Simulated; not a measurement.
# MoNi2N2H4, PBE: a self-consistent calculation at fixed positions

Program: an electronic-structure code (development build), plane waves with its own PAW datasets. The cell is a known structure type with other elements put in, at an estimated volume. It was generated, and needn't be a real material.

## Input

Lengths are in Å, energies in eV and positions fractional. Keys for the starting density, mixing and convergence are left out.

```yaml
crystal:
  lattice:
    - [0.0, 3.1187, 0.0]
    - [5.132552, -1.55935, 0.0]
    - [1.31052, 0.0, -4.658284]
  atoms:
    - { symbol: Mo, position: [0.0, 0.0, 0.0] }
    - { symbol: Ni, position: [0.8812, 0.7624, 0.7537] }
    - { symbol: Ni, position: [0.1188, 0.2376, 0.2463] }
    - { symbol: "N", position: [0.6067, 0.2134, 0.7706] }
    - { symbol: "N", position: [0.3933, 0.7866, 0.2294] }
    - { symbol: H, position: [0.61, 0.22, 0.566] }
    - { symbol: H, position: [0.39, 0.78, 0.434] }
    - { symbol: H, position: [0.701, 0.402, 0.7762] }
    - { symbol: H, position: [0.299, 0.598, 0.2238] }
kpoints:
  mp_grid: { grid: [6, 4, 4], shift: [0.0, 0.5, 0.0] }
magnetization:
  spin_polarized: false
scf:
  occupations: { method: methfessel_paxton, width: 0.0276 }
  lower_state_search: "off"
hamiltonian:
  pseudopotentials: { kind: paw }
  xc: pbe
basis:
  ecutwfc: 420
```

## Result

- Free energy: -17460.0868 eV per cell, -1940.0096 eV per atom (its zero depends on the PAW datasets)
- Energy extrapolated to zero smearing: -17460.0868 eV per cell
- Valence electrons: 64
- k-points at the start of the run: 48
- Spin: not polarised

Electrons near each atom are the smooth valence density's integral over a sphere (radii in Å: Mo 1.40, Ni 1.38, N 1.02, H 0.66). The spheres may overlap, only waves up to 11 Å⁻¹ are summed, and the values aren't ionic charges.

| Atom | Electrons |
|---|---|
| Mo 1 | 14.34 |
| Ni 2 | 18.25 |
| Ni 3 | 18.25 |
| N 4 | 5.54 |
| N 5 | 5.54 |
| H 6 | 1.05 |
| H 7 | 1.05 |
| H 8 | 1.08 |
| H 9 | 1.08 |

Long-wave Fourier components of the smooth valence density, as its integral over the cell times exp(-iG·r), in electrons:

| h k l | d, Å | Re | Im |
|---|---|---|---|
| 0 1 0 | 4.941 | 14.5 | 0.00 |
| 0 0 1 | 4.658 | 11.4 | 0.00 |
| 0 1 1 | 3.968 | -11.6 | 0.00 |
| 0 1 -1 | 3.007 | 26.9 | 0.00 |
| 1 0 0 | 2.974 | 20.9 | 0.00 |
| 1 -1 0 | 2.974 | 20.9 | 0.00 |
| 1 0 1 | 2.605 | -14.9 | 0.00 |
| 1 -1 -1 | 2.605 | -14.9 | 0.00 |
| 0 2 1 | 2.478 | 3.44 | 0.00 |
| 0 2 0 | 2.470 | -23.9 | 0.00 |
| 1 0 -1 | 2.419 | 27.5 | 0.00 |
| 1 -1 1 | 2.419 | 27.5 | 0.00 |
| 0 1 2 | 2.369 | 3.02 | 0.00 |
| 0 0 2 | 2.329 | -23.5 | 0.00 |

This state isn't known to be the ground state.
